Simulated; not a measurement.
# MoCu2S4, PBE: a self-consistent calculation at fixed positions

Program: an electronic-structure code (development build), plane waves with its own PAW datasets. The cell is a known structure type with other elements put in, at an estimated volume. It was generated, and needn't be a real material.

## Input

Lengths are in Å, energies in eV and positions fractional. Keys for the starting density, mixing and convergence are left out.

```yaml
crystal:
  lattice:
    - [0.0, 5.373875, 0.0]
    - [5.373875, 0.0, 0.0]
    - [2.686937, 2.686937, -4.969246]
  atoms:
    - { symbol: Mo, position: [0.0, 0.0, 0.0] }
    - { symbol: Cu, position: [0.0, 0.5, 0.0] }
    - { symbol: Cu, position: [0.5, 0.0, 0.0] }
    - { symbol: S, position: [0.357, 0.357, 0.7622] }
    - { symbol: S, position: [0.643, 0.1192, 0.2378] }
    - { symbol: S, position: [0.8808, 0.8808, 0.7622] }
    - { symbol: S, position: [0.1192, 0.643, 0.2378] }
kpoints:
  mp_grid: { grid: [4, 4, 4], shift: [0.0, 0.0, 0.0] }
magnetization:
  spin_polarized: false
scf:
  occupations: { method: fermi_dirac, width: 0.0443 }
  lower_state_search: "off"
hamiltonian:
  pseudopotentials: { kind: paw }
  xc: pbe
basis:
  ecutwfc: 420
```

## Result

- Free energy: -21817.2805 eV per cell, -3116.7544 eV per atom (its zero depends on the PAW datasets)
- Energy extrapolated to zero smearing: -21817.2805 eV per cell
- Valence electrons: 76
- k-points at the start of the run: 13
- Spin: not polarised

Electrons near each atom are the smooth valence density's integral over a sphere (radii in Å: Mo 1.40, Cu 1.40, S 1.32). The spheres may overlap, only waves up to 11 Å⁻¹ are summed, and the values aren't ionic charges.

| Atom | Electrons |
|---|---|
| Mo 1 | 13.51 |
| Cu 2 | 19.10 |
| Cu 3 | 19.10 |
| S 4 | 5.59 |
| S 5 | 5.59 |
| S 6 | 5.59 |
| S 7 | 5.59 |

Long-wave Fourier components of the smooth valence density, as its integral over the cell times exp(-iG·r), in electrons:

| h k l | d, Å | Re | Im |
|---|---|---|---|
| 0 0 1 | 4.969 | 46.3 | 0.00 |
| 1 0 1 | 4.727 | 11.6 | 0.00 |
| 0 1 1 | 4.727 | 11.6 | 0.00 |
| 0 1 0 | 4.727 | 11.6 | 0.00 |
| 1 0 0 | 4.727 | 11.6 | 0.00 |
| 1 1 1 | 3.800 | -22.2 | 0.00 |
| 1 -1 0 | 3.800 | -22.2 | 0.00 |
| 1 1 0 | 3.018 | -21.4 | 10.5 |
| 1 1 2 | 3.018 | -21.4 | -10.5 |
| 1 -1 1 | 3.018 | -21.4 | 10.5 |
| 1 -1 -1 | 3.018 | -21.4 | -10.5 |
| 0 1 2 | 2.820 | 6.70 | 0.00 |
| 1 0 2 | 2.820 | 6.70 | 0.00 |
| 0 1 -1 | 2.820 | 6.70 | 0.00 |

This state isn't known to be the ground state.
